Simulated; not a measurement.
# Y4S8Rb2Cu2, r2SCAN: a self-consistent calculation at fixed positions

Program: an electronic-structure code (development build), plane waves with its own PAW datasets. The cell is a known structure type with other elements put in, then strained and with its atoms displaced. It was generated, and needn't be a real material.

## Input

Lengths are in Å, energies in eV and positions fractional. Keys for the starting density, mixing and convergence are left out.

```yaml
crystal:
  lattice:
    - [3.921013, 0.028994, -0.021123]
    - [1.910996, -6.797228, -0.026971]
    - [0.073204, -0.033303, -14.156283]
  atoms:
    - { symbol: "Y", position: [0.369729, 0.265245, 0.934545] }
    - { symbol: "Y", position: [0.677458, 0.744597, 0.452015] }
    - { symbol: "Y", position: [0.721823, 0.738804, 0.052917] }
    - { symbol: "Y", position: [0.365291, 0.282093, 0.556648] }
    - { symbol: S, position: [0.999827, 0.001688, 0.004511] }
    - { symbol: S, position: [0.979918, 0.03031, 0.511048] }
    - { symbol: Rb, position: [0.11087, 0.807273, 0.742067] }
    - { symbol: Rb, position: [0.924889, 0.209531, 0.256705] }
    - { symbol: S, position: [0.453198, 0.121391, 0.765508] }
    - { symbol: S, position: [0.553406, 0.860972, 0.258031] }
    - { symbol: S, position: [0.308255, 0.455513, 0.385477] }
    - { symbol: S, position: [0.755727, 0.526495, 0.890418] }
    - { symbol: S, position: [0.747957, 0.573511, 0.602098] }
    - { symbol: S, position: [0.223204, 0.470023, 0.103112] }
    - { symbol: Cu, position: [0.880114, 0.317483, 0.753827] }
    - { symbol: Cu, position: [0.183639, 0.661851, 0.237901] }
kpoints:
  mp_grid: { grid: [5, 3, 2], shift: [0.5, 0.5, 0.0] }
magnetization:
  spin_polarized: false
scf:
  occupations: { method: fermi_dirac, width: 0.1074 }
  lower_state_search: "off"
hamiltonian:
  pseudopotentials: { kind: paw }
  xc: r2scan
basis:
  ecutwfc: 500
```

## Result

- Free energy: -42532.1289 eV per cell, -2658.2581 eV per atom (its zero depends on the PAW datasets)
- Energy extrapolated to zero smearing: -42532.1166 eV per cell
- Valence electrons: 148
- k-points at the start of the run: 16
- Spin: not polarised

Electrons near each atom are the smooth valence density's integral over a sphere (radii in Å: Y 1.40, S 1.32, Rb 1.40, Cu 1.40). The spheres may overlap, only waves up to 11 Å⁻¹ are summed, and the values aren't ionic charges.

| Atom | Electrons |
|---|---|
| Y 1 | 8.83 |
| Y 2 | 8.82 |
| Y 3 | 8.91 |
| Y 4 | 8.76 |
| S 5 | 5.45 |
| S 6 | 5.43 |
| Rb 7 | 7.52 |
| Rb 8 | 7.52 |
| S 9 | 5.48 |
| S 10 | 5.40 |
| S 11 | 5.39 |
| S 12 | 5.47 |
| S 13 | 5.48 |
| S 14 | 5.50 |
| Cu 15 | 18.50 |
| Cu 16 | 18.57 |

Long-wave Fourier components of the smooth valence density, as its integral over the cell times exp(-iG·r), in electrons:

| h k l | d, Å | Re | Im |
|---|---|---|---|
| 0 0 1 | 14.156 | 1.19 | 1.35 |
| 0 0 2 | 7.078 | -18.1 | -0.87 |
| 0 1 0 | 6.811 | -18.5 | -0.98 |
| 0 1 1 | 6.149 | 32.5 | 3.18 |
| 0 1 -1 | 6.126 | -34.0 | -2.81 |
| 0 1 2 | 4.920 | 15.4 | 2.96 |
| 0 1 -2 | 4.896 | 1.44 | 0.81 |
| 0 0 3 | 4.718 | -5.30 | 2.03 |
| 0 1 3 | 3.888 | -0.86 | -2.63 |
| 0 1 -3 | 3.870 | 6.73 | 3.43 |
| 1 0 0 | 3.782 | 14.1 | -1.03 |
| 1 1 0 | 3.753 | -0.26 | 1.84 |
| 1 0 1 | 3.662 | -15.2 | 1.99 |
| 1 0 -1 | 3.646 | 22.0 | -4.27 |

This state isn't known to be the ground state.
